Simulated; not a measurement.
# F6MgPd, r2SCAN with spin-orbit coupling: a self-consistent calculation at fixed positions

Program: an electronic-structure code (development build), plane waves with its own PAW datasets. The cell matches entry 1537398 of the Crystallography Open Database, at 1.029 times its volume per atom.

## Input

Lengths are in Å, energies in eV and positions fractional. Keys for the starting density, mixing and convergence are left out.

```yaml
crystal:
  lattice:
    - [2.513575, 4.353634, 0.0]
    - [-2.513575, 4.353634, 0.0]
    - [0.0, -2.902422, 4.535873]
  atoms:
    - { symbol: F, position: [0.244, 0.624, 0.775] }
    - { symbol: F, position: [0.907, 0.244, 0.775] }
    - { symbol: F, position: [0.624, 0.907, 0.775] }
    - { symbol: F, position: [0.756, 0.376, 0.225] }
    - { symbol: F, position: [0.093, 0.756, 0.225] }
    - { symbol: F, position: [0.376, 0.093, 0.225] }
    - { symbol: Mg, position: [0.5, 0.5, 0.5] }
    - { symbol: Pd, position: [0.0, 0.0, 0.0], spin: 1, spin_axis: [0.0, -0.53898, 0.84232] }
kpoints:
  mp_grid: { grid: [4, 4, 4], shift: [0.0, 0.0, 0.5] }
magnetization:
  noncollinear: true
  spin_orbit: true
scf:
  occupations: { method: fermi_dirac, width: 0.066 }
hamiltonian:
  pseudopotentials: { kind: paw_fr }
  xc: r2scan
basis:
  ecutwfc: 500
```

## Result

- Free energy: -13764.1577 eV per cell, -1720.5197 eV per atom (its zero depends on the PAW datasets)
- Energy extrapolated to zero smearing: -13764.1577 eV per cell
- Valence electrons: 70
- k-points at the start of the run: 32
- Spin: spinor wavefunctions, with every site's spin moment under 0.01 μB

Electrons near each atom are the smooth valence density's integral over a sphere (radii in Å: F 0.96, Mg 1.40, Pd 1.40). The spheres may overlap, only waves up to 11 Å⁻¹ are summed, and the values aren't ionic charges.

| Atom | Electrons |
|---|---|
| F 1 | 6.76 |
| F 2 | 6.76 |
| F 3 | 6.76 |
| F 4 | 6.76 |
| F 5 | 6.76 |
| F 6 | 6.76 |
| Mg 7 | 9.20 |
| Pd 8 | 18.58 |

Long-wave Fourier components of the smooth valence density, as its integral over the cell times exp(-iG·r), in electrons:

| h k l | d, Å | Re | Im |
|---|---|---|---|
| 0 0 1 | 4.536 | 12.1 | 0.00 |
| 0 1 0 | 4.147 | 7.77 | 0.00 |
| 1 0 0 | 4.147 | 7.77 | 0.00 |
| 1 1 -1 | 4.147 | 7.77 | 0.00 |
| 0 1 -1 | 3.667 | 23.6 | 0.00 |
| 1 0 -1 | 3.667 | 23.6 | 0.00 |
| 1 1 0 | 3.667 | 23.6 | 0.00 |
| 0 1 1 | 2.681 | 14.6 | 0.00 |
| 1 0 1 | 2.681 | 14.6 | 0.00 |
| 1 1 -2 | 2.681 | 14.6 | 0.00 |
| 1 -1 0 | 2.514 | 2.02 | 0.00 |
| 1 2 -1 | 2.514 | 2.02 | 0.00 |
| 2 1 -1 | 2.514 | 2.02 | 0.00 |
| 0 1 -2 | 2.308 | 1.88 | 0.00 |

This state isn't known to be the ground state.
